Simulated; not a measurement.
# LaGe2Pd2, a composed functional: a self-consistent calculation at fixed positions

Program: an electronic-structure code (development build), plane waves with its own PAW datasets. The cell is a known structure type with other elements put in, at an estimated volume. It was generated, and needn't be a real material.

## Input

Lengths are in Å, energies in eV and positions fractional. Keys for the starting density, mixing and convergence are left out.

```yaml
crystal:
  lattice:
    - [0.0, 4.218656, 0.0]
    - [4.218656, 0.0, 0.0]
    - [2.109328, 2.109328, -4.951108]
  atoms:
    - { symbol: La, position: [0.0, 0.0, 0.0] }
    - { symbol: Ge, position: [0.39, 0.39, 0.22] }
    - { symbol: Ge, position: [0.61, 0.61, 0.78] }
    - { symbol: Pd, position: [0.75, 0.25, 0.5] }
    - { symbol: Pd, position: [0.25, 0.75, 0.5] }
kpoints:
  mp_grid: { grid: [5, 5, 4], shift: [0.0, 0.0, 0.5] }
magnetization:
  spin_polarized: false
scf:
  occupations: { method: gaussian, width: 0.0662 }
  lower_state_search: "off"
hamiltonian:
  pseudopotentials: { kind: paw }
  xc: { exchange: r2scan, correlation: pbe }
basis:
  ecutwfc: 500
```

## Result

- Free energy: -28843.1136 eV per cell, -5768.6227 eV per atom (its zero depends on the PAW datasets)
- Energy extrapolated to zero smearing: -28843.1114 eV per cell
- Valence electrons: 75
- k-points at the start of the run: 30
- Spin: not polarised

Electrons near each atom are the smooth valence density's integral over a sphere (radii in Å: La 1.40, Ge 1.40, Pd 1.40). The spheres may overlap, only waves up to 11 Å⁻¹ are summed, and the values aren't ionic charges.

| Atom | Electrons |
|---|---|
| La 1 | 8.30 |
| Ge 2 | 13.52 |
| Ge 3 | 13.52 |
| Pd 4 | 17.59 |
| Pd 5 | 17.59 |

Long-wave Fourier components of the smooth valence density, as its integral over the cell times exp(-iG·r), in electrons:

| h k l | d, Å | Re | Im |
|---|---|---|---|
| 0 0 1 | 4.951 | -18.7 | 0.00 |
| 0 1 0 | 3.881 | -11.3 | 0.00 |
| 0 1 1 | 3.881 | -11.2 | 0.00 |
| 1 0 0 | 3.881 | -11.3 | 0.00 |
| 1 0 1 | 3.881 | -11.2 | 0.00 |
| 1 1 1 | 2.983 | -0.06 | 0.00 |
| 1 -1 0 | 2.983 | -0.07 | 0.00 |
| 0 1 2 | 2.600 | 11.5 | 0.00 |
| 0 1 -1 | 2.600 | 11.5 | 0.00 |
| 1 0 2 | 2.600 | 11.5 | 0.00 |
| 1 0 -1 | 2.600 | 11.5 | 0.00 |
| 1 1 0 | 2.555 | 26.4 | 0.00 |
| 1 1 2 | 2.555 | 26.4 | 0.00 |
| 1 -1 1 | 2.555 | 26.4 | 0.00 |

This state isn't known to be the ground state.
